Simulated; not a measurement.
# Y4Na4O8, a composed functional: a self-consistent calculation at fixed positions

Program: an electronic-structure code (development build), plane waves with its own PAW datasets. The cell matches entry 2106965 of the Crystallography Open Database, at 1.022 times its volume per atom.

## Input

Lengths are in Å, energies in eV and positions fractional. Keys for the starting density, mixing and convergence are left out.

```yaml
crystal:
  lattice:
    - [-0.070239, 6.637106, 3.332875]
    - [4.960467, 0.0, 3.332875]
    - [5.100944, 0.0, -3.332875]
  atoms:
    - { symbol: "Y", position: [0.624, 0.688, 0.062] }
    - { symbol: "Y", position: [0.376, 0.312, 0.938] }
    - { symbol: Na, position: [0.124, 0.438, 0.312] }
    - { symbol: Na, position: [0.876, 0.562, 0.688] }
    - { symbol: "Y", position: [0.092, 0.954, 0.796] }
    - { symbol: "Y", position: [0.908, 0.046, 0.204] }
    - { symbol: O, position: [0.624, 0.938, 0.272] }
    - { symbol: O, position: [0.624, 0.438, 0.852] }
    - { symbol: O, position: [0.376, 0.062, 0.728] }
    - { symbol: O, position: [0.376, 0.562, 0.148] }
    - { symbol: Na, position: [0.624, 0.188, 0.562] }
    - { symbol: Na, position: [0.376, 0.812, 0.438] }
    - { symbol: O, position: [0.125, 0.1685, 0.0435] }
    - { symbol: O, position: [0.125, 0.7065, 0.5815] }
    - { symbol: O, position: [0.875, 0.8315, 0.9565] }
    - { symbol: O, position: [0.875, 0.2935, 0.4185] }
kpoints:
  mp_grid: { grid: [3, 4, 4], shift: [0.0, 0.0, 0.0] }
magnetization:
  spin_polarized: false
scf:
  occupations: { method: fermi_dirac }
  lower_state_search: "off"
hamiltonian:
  pseudopotentials: { kind: paw }
  xc: { exchange: r2scan, correlation: pbe }
basis:
  ecutwfc: 500
```

## Result

- Free energy: -25968.2944 eV per cell, -1623.0184 eV per atom (its zero depends on the PAW datasets)
- Energy extrapolated to zero smearing: -25968.2944 eV per cell
- Valence electrons: 128
- k-points at the start of the run: 26
- Spin: not polarised

Electrons near each atom are the smooth valence density's integral over a sphere (radii in Å: Y 1.40, Na 1.40, O 0.95). The spheres may overlap, only waves up to 11 Å⁻¹ are summed, and the values aren't ionic charges.

| Atom | Electrons |
|---|---|
| Y 1 | 8.99 |
| Y 2 | 8.99 |
| Na 3 | 8.41 |
| Na 4 | 8.41 |
| Y 5 | 9.01 |
| Y 6 | 9.01 |
| O 7 | 5.72 |
| O 8 | 5.72 |
| O 9 | 5.72 |
| O 10 | 5.72 |
| Na 11 | 8.40 |
| Na 12 | 8.40 |
| O 13 | 5.75 |
| O 14 | 5.75 |
| O 15 | 5.75 |
| O 16 | 5.75 |

Long-wave Fourier components of the smooth valence density, as its integral over the cell times exp(-iG·r), in electrons:

| h k l | d, Å | Re | Im |
|---|---|---|---|
| 1 0 0 | 6.637 | 2.07 | 0.00 |
| 0 0 1 | 5.168 | 5.30 | 0.00 |
| 1 0 -1 | 5.168 | -5.30 | 0.00 |
| 0 1 0 | 5.084 | 3.22 | 0.00 |
| 1 1 0 | 5.084 | 3.22 | 0.00 |
| 1 1 1 | 4.009 | -2.20 | 0.00 |
| 1 -1 -1 | 4.009 | 2.20 | 0.00 |
| 2 0 -1 | 3.474 | 2.70 | 0.00 |
| 1 0 1 | 3.474 | -2.70 | 0.00 |
| 2 1 0 | 3.448 | 1.41 | 0.00 |
| 1 -1 0 | 3.448 | 1.41 | 0.00 |
| 2 0 0 | 3.319 | 5.49 | 0.00 |
| 2 1 -1 | 2.978 | 1.15 | 0.00 |
| 0 1 -1 | 2.978 | -1.15 | 0.00 |

This state isn't known to be the ground state.
